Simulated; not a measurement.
# Ba2YO6Re, a composed functional: a self-consistent calculation at fixed positions

Program: an electronic-structure code (development build), plane waves with its own PAW datasets. The cell is strained, with displaced atoms. It was generated, and needn't be a real material.

## Input

Lengths are in Å, energies in eV and positions fractional. Keys for the starting density, mixing and convergence are left out.

```yaml
crystal:
  lattice:
    - [0.098464, 4.162113, 4.157314]
    - [4.200183, 0.069789, 4.185989]
    - [4.175806, 4.16641, 0.094167]
  atoms:
    - { symbol: Ba, position: [0.255043, 0.256193, 0.249054] }
    - { symbol: Ba, position: [0.758289, 0.727954, 0.759455] }
    - { symbol: "Y", position: [0.508564, 0.498893, 0.491678] }
    - { symbol: O, position: [0.730456, 0.25228, 0.263418] }
    - { symbol: O, position: [0.244253, 0.750239, 0.252823] }
    - { symbol: O, position: [0.258484, 0.769086, 0.735919] }
    - { symbol: O, position: [0.744311, 0.246159, 0.747293] }
    - { symbol: O, position: [0.241403, 0.246874, 0.752881] }
    - { symbol: O, position: [0.755589, 0.738112, 0.261134] }
    - { symbol: Re, position: [0.005186, 0.983286, 0.99796] }
kpoints:
  mp_grid: { grid: [2, 2, 2], shift: [0, 0, 0] }
magnetization:
  spin_polarized: false
scf:
  occupations: { method: fermi_dirac }
hamiltonian:
  pseudopotentials: { kind: paw }
  xc:
    exchange: hjs_pbesol
    correlation: pbesol
    exx: { coeff: 0.27, omega: 0.169 }
basis:
  ecutwfc: 420
```

## Result

The hybrid ran on the mesh above. Its free energy and density were then corrected to a 4×4×4 mesh, by adding the change that a PBEsol run showed between the two meshes.

- Free energy: -29760.4656 eV per cell, -2976.0466 eV per atom (its zero depends on the PAW datasets)
- Valence electrons: 82
- k-points at the start of the run: 8
- Spin: not polarised

Electrons near each atom are the smooth valence density's integral over a sphere (radii in Å: Ba 1.40, Y 1.40, O 0.95, Re 1.40). The spheres may overlap, only waves up to 11 Å⁻¹ are summed, and the values aren't ionic charges.

| Atom | Electrons |
|---|---|
| Ba 1 | 7.37 |
| Ba 2 | 7.37 |
| Y 3 | 9.93 |
| O 4 | 5.73 |
| O 5 | 5.73 |
| O 6 | 5.74 |
| O 7 | 5.73 |
| O 8 | 5.71 |
| O 9 | 5.76 |
| Re 10 | 13.70 |

Long-wave Fourier components of the smooth valence density, as its integral over the cell times exp(-iG·r), in electrons:

| h k l | d, Å | Re | Im |
|---|---|---|---|
| 1 1 1 | 4.871 | 4.72 | 0.82 |
| 0 1 0 | 4.763 | 2.63 | 0.92 |
| 0 0 1 | 4.725 | 2.38 | -0.28 |
| 1 0 0 | 4.719 | 3.03 | 0.06 |
| 0 1 1 | 4.137 | 17.2 | 2.24 |
| 1 0 1 | 4.128 | 17.2 | 0.17 |
| 1 1 0 | 4.123 | 17.1 | -0.10 |
| 1 2 1 | 2.964 | 10.6 | 2.62 |
| 1 1 2 | 2.948 | 10.7 | 0.34 |
| 2 1 1 | 2.940 | 10.7 | -1.14 |
| 1 -1 0 | 2.897 | 10.2 | -3.41 |
| 0 1 -1 | 2.895 | 10.1 | -0.57 |
| 1 0 -1 | 2.878 | 10.4 | -1.43 |
| 1 2 2 | 2.530 | 1.33 | 1.10 |

This state isn't known to be the ground state.
